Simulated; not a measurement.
# S6PCd2, revPBE: a self-consistent calculation at fixed positions

Program: an electronic-structure code (development build), plane waves with its own PAW datasets. The cell is a crystal's, with a point defect. It was generated, and needn't be a real material.

## Input

Lengths are in Å, energies in eV and positions fractional. Keys for the starting density, mixing and convergence are left out.

```yaml
crystal:
  lattice:
    - [5.624901, 3.490127, 0.002127]
    - [5.617066, -3.477575, 0.008114]
    - [1.565407, -3.477485, -5.368381]
  atoms:
    - { symbol: S, position: [0.185692, 0.126869, 0.057453] }
    - { symbol: S, position: [0.817356, 0.864678, 0.952726] }
    - { symbol: P, position: [0.348701, 0.932955, 0.409301] }
    - { symbol: S, position: [0.27316, 0.219153, 0.506581] }
    - { symbol: S, position: [0.725008, 0.777019, 0.495796] }
    - { symbol: S, position: [0.295686, 0.645422, 0.649695] }
    - { symbol: S, position: [0.699495, 0.367111, 0.347324] }
    - { symbol: Cd, position: [0.272531, 0.736637, 0.002852] }
    - { symbol: Cd, position: [0.723831, 0.262884, 0.009652] }
kpoints:
  mp_grid: { grid: [3, 4, 4], shift: [0.5, 0.0, 0.0] }
magnetization:
  spin_polarized: false
scf:
  occupations: { method: fermi_dirac, width: 0.0123 }
  lower_state_search: "off"
hamiltonian:
  pseudopotentials: { kind: paw }
  xc: revpbe
basis:
  ecutwfc: 420
```

## Result

- Free energy: -22705.0335 eV per cell, -2522.7815 eV per atom (its zero depends on the PAW datasets)
- Energy extrapolated to zero smearing: -22705.0310 eV per cell
- Valence electrons: 81
- k-points at the start of the run: 26
- Spin: not polarised

Electrons near each atom are the smooth valence density's integral over a sphere (radii in Å: S 1.32, P 1.39, Cd 1.40). The spheres may overlap, only waves up to 11 Å⁻¹ are summed, and the values aren't ionic charges.

| Atom | Electrons |
|---|---|
| S 1 | 5.59 |
| S 2 | 5.00 |
| P 3 | 5.63 |
| S 4 | 5.16 |
| S 5 | 5.18 |
| S 6 | 5.49 |
| S 7 | 5.02 |
| Cd 8 | 18.64 |
| Cd 9 | 18.62 |

Long-wave Fourier components of the smooth valence density, as its integral over the cell times exp(-iG·r), in electrons:

| h k l | d, Å | Re | Im |
|---|---|---|---|
| 1 0 0 | 5.511 | -7.80 | -2.89 |
| 0 1 1 | 5.495 | -5.47 | -2.63 |
| 1 1 0 | 5.397 | 29.4 | -3.38 |
| 0 0 1 | 5.373 | 25.7 | -3.56 |
| 0 1 0 | 4.842 | 2.12 | 1.74 |
| 1 0 -1 | 4.841 | -1.12 | 1.05 |
| 1 1 1 | 4.486 | 27.1 | 2.25 |
| 1 -1 -1 | 3.484 | -19.5 | -1.23 |
| 1 1 -1 | 3.366 | 34.3 | 3.05 |
| 2 1 0 | 3.299 | -12.4 | 1.23 |
| 1 2 1 | 3.293 | -6.48 | 1.31 |
| 1 0 1 | 3.288 | 3.69 | 2.13 |
| 0 1 2 | 3.282 | 3.31 | 2.04 |
| 2 0 -1 | 2.929 | -17.8 | -2.98 |

This state isn't known to be the ground state.
